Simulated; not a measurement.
# Si3CdRu4Ca3, PBE: a self-consistent calculation at fixed positions

Program: an electronic-structure code (development build), plane waves with its own PAW datasets. The cell is a crystal's, with a point defect. It was generated, and needn't be a real material.

## Input

Lengths are in Å, energies in eV and positions fractional. Keys for the starting density, mixing and convergence are left out.

```yaml
crystal:
  lattice:
    - [-3.828867, 4.007092, 3.868603]
    - [3.865093, -3.884104, 3.781841]
    - [3.746452, 3.801689, -3.745615]
  atoms:
    - { symbol: Si, position: [0.626697, 0.632043, 0.629305] }
    - { symbol: Cd, position: [0.364068, 0.99793, 0.989558] }
    - { symbol: Si, position: [0.002844, 0.001866, 0.363578] }
    - { symbol: Si, position: [0.000625, 0.368814, 0.992986] }
    - { symbol: Ru, position: [0.256578, 0.269979, 0.283957] }
    - { symbol: Ru, position: [0.717232, 0.997003, 0.995669] }
    - { symbol: Ru, position: [0.004745, 0.009019, 0.727248] }
    - { symbol: Ru, position: [0.021731, 0.729034, 0.013053] }
    - { symbol: Ca, position: [0.994767, 0.497923, 0.492745] }
    - { symbol: Ca, position: [0.491971, 0.990197, 0.495559] }
    - { symbol: Ca, position: [0.503711, 0.496502, 0.002745] }
kpoints:
  mp_grid: { grid: [3, 4, 4], shift: [0.5, 0.5, 0.0] }
magnetization:
  spin_polarized: false
scf:
  occupations: { method: cold, width: 0.259 }
  lower_state_search: "off"
hamiltonian:
  pseudopotentials: { kind: paw }
  xc: pbe
basis:
  ecutwfc: 420
```

## Result

- Free energy: -39129.8859 eV per cell, -3557.2624 eV per atom (its zero depends on the PAW datasets)
- Energy extrapolated to zero smearing: -39129.9056 eV per cell
- Valence electrons: 126
- k-points at the start of the run: 24
- Spin: not polarised

Electrons near each atom are the smooth valence density's integral over a sphere (radii in Å: Si 1.40, Cd 1.40, Ru 1.40, Ca 1.40). The spheres may overlap, only waves up to 11 Å⁻¹ are summed, and the values aren't ionic charges.

| Atom | Electrons |
|---|---|
| Si 1 | 3.39 |
| Cd 2 | 19.30 |
| Si 3 | 3.67 |
| Si 4 | 3.56 |
| Ru 5 | 15.25 |
| Ru 6 | 15.23 |
| Ru 7 | 15.22 |
| Ru 8 | 15.25 |
| Ca 9 | 8.44 |
| Ca 10 | 8.43 |
| Ca 11 | 8.42 |

Long-wave Fourier components of the smooth valence density, as its integral over the cell times exp(-iG·r), in electrons:

| h k l | d, Å | Re | Im |
|---|---|---|---|
| 1 0 0 | 5.552 | 7.99 | -13.8 |
| 1 -1 0 | 5.508 | 5.06 | -9.60 |
| 0 1 0 | 5.421 | 32.2 | -0.10 |
| 0 0 1 | 5.391 | 30.8 | -0.11 |
| 0 1 -1 | 5.377 | 30.0 | -0.58 |
| 1 0 -1 | 5.367 | 5.64 | -8.42 |
| 1 -1 1 | 3.902 | -3.53 | -10.6 |
| 1 1 -1 | 3.824 | 0.12 | -8.93 |
| 1 -1 -1 | 3.805 | -3.48 | -10.4 |
| 2 -1 0 | 3.214 | -11.0 | -7.57 |
| 1 0 1 | 3.178 | -17.5 | 7.40 |
| 2 0 -1 | 3.164 | -7.42 | -10.8 |
| 1 1 0 | 3.163 | -16.7 | 7.15 |
| 1 -2 1 | 3.156 | -17.3 | 11.5 |

This state isn't known to be the ground state.
